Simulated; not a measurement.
# Rb2O6N2, revPBE: a self-consistent calculation at fixed positions

Program: an electronic-structure code (development build), plane waves with its own PAW datasets. The cell is a known structure type with other elements put in, at an estimated volume, with no exact symmetry. It was generated, and needn't be a real material.

## Input

Lengths are in Å, energies in eV and positions fractional. Keys for the starting density, mixing and convergence are left out.

```yaml
crystal:
  lattice:
    - [5.55299977, 0.02085395, 0.00255367]
    - [0.01906499, 5.24142659, 0.00423921]
    - [0.00216187, 0.00392596, 4.71881494]
  atoms:
    - { symbol: Rb, position: [0.995984, 0.499578, 0.599315] }
    - { symbol: Rb, position: [0.503738, 0.000511, 0.399014] }
    - { symbol: O, position: [0.000132, 0.996254, 0.262153] }
    - { symbol: O, position: [0.497072, 0.506569, 0.738236] }
    - { symbol: O, position: [0.189893, 0.995057, 0.870368] }
    - { symbol: O, position: [0.808145, 0.00365, 0.875815] }
    - { symbol: O, position: [0.688021, 0.496291, 0.125123] }
    - { symbol: O, position: [0.318425, 0.496536, 0.132078] }
    - { symbol: "N", position: [0.998758, 0.011559, 0.99459] }
    - { symbol: "N", position: [0.498052, 0.499298, 0.994872] }
kpoints:
  mp_grid: { grid: [3, 4, 4], shift: [0.5, 0.5, 0.5] }
magnetization:
  spin_polarized: false
scf:
  occupations: { method: gaussian, width: 0.0105 }
  lower_state_search: "off"
hamiltonian:
  pseudopotentials: { kind: paw }
  xc: revpbe
basis:
  ecutwfc: 420
```

## Result

- Free energy: -10720.7186 eV per cell, -1072.0719 eV per atom (its zero depends on the PAW datasets)
- Energy extrapolated to zero smearing: -10720.7186 eV per cell
- Valence electrons: 64
- k-points at the start of the run: 24
- Spin: not polarised

Electrons near each atom are the smooth valence density's integral over a sphere (radii in Å: Rb 1.40, O 0.95, N 1.02). The spheres may overlap, only waves up to 11 Å⁻¹ are summed, and the values aren't ionic charges.

| Atom | Electrons |
|---|---|
| Rb 1 | 7.50 |
| Rb 2 | 7.50 |
| O 3 | 6.00 |
| O 4 | 6.12 |
| O 5 | 6.10 |
| O 6 | 6.13 |
| O 7 | 6.10 |
| O 8 | 6.17 |
| N 9 | 7.09 |
| N 10 | 7.31 |

Long-wave Fourier components of the smooth valence density, as the integral over the cell of the density times exp(-iG·r), in electrons:

| h k l | d, Å | Re | Im |
|---|---|---|---|
| 1 0 0 | 5.553 | -0.38 | 0.33 |
| 0 1 0 | 5.241 | -0.02 | -0.20 |
| 0 0 1 | 4.719 | 11.5 | 0.07 |
| 1 1 0 | 3.826 | 14.1 | -0.14 |
| 1 -1 0 | 3.798 | 13.5 | 0.29 |
| 1 0 1 | 3.597 | -0.13 | 1.74 |
| 1 0 -1 | 3.594 | -0.35 | -1.49 |
| 0 1 1 | 3.510 | -0.21 | -2.03 |
| 0 1 -1 | 3.504 | 0.32 | 1.28 |
| 1 1 1 | 2.974 | 17.0 | -0.01 |
| 1 1 -1 | 2.969 | 15.9 | -0.25 |
| 1 -1 -1 | 2.959 | 16.2 | 0.31 |
| 1 -1 1 | 2.958 | 15.9 | -0.08 |
| 2 0 0 | 2.776 | 9.04 | 0.41 |

This state isn't known to be the ground state.
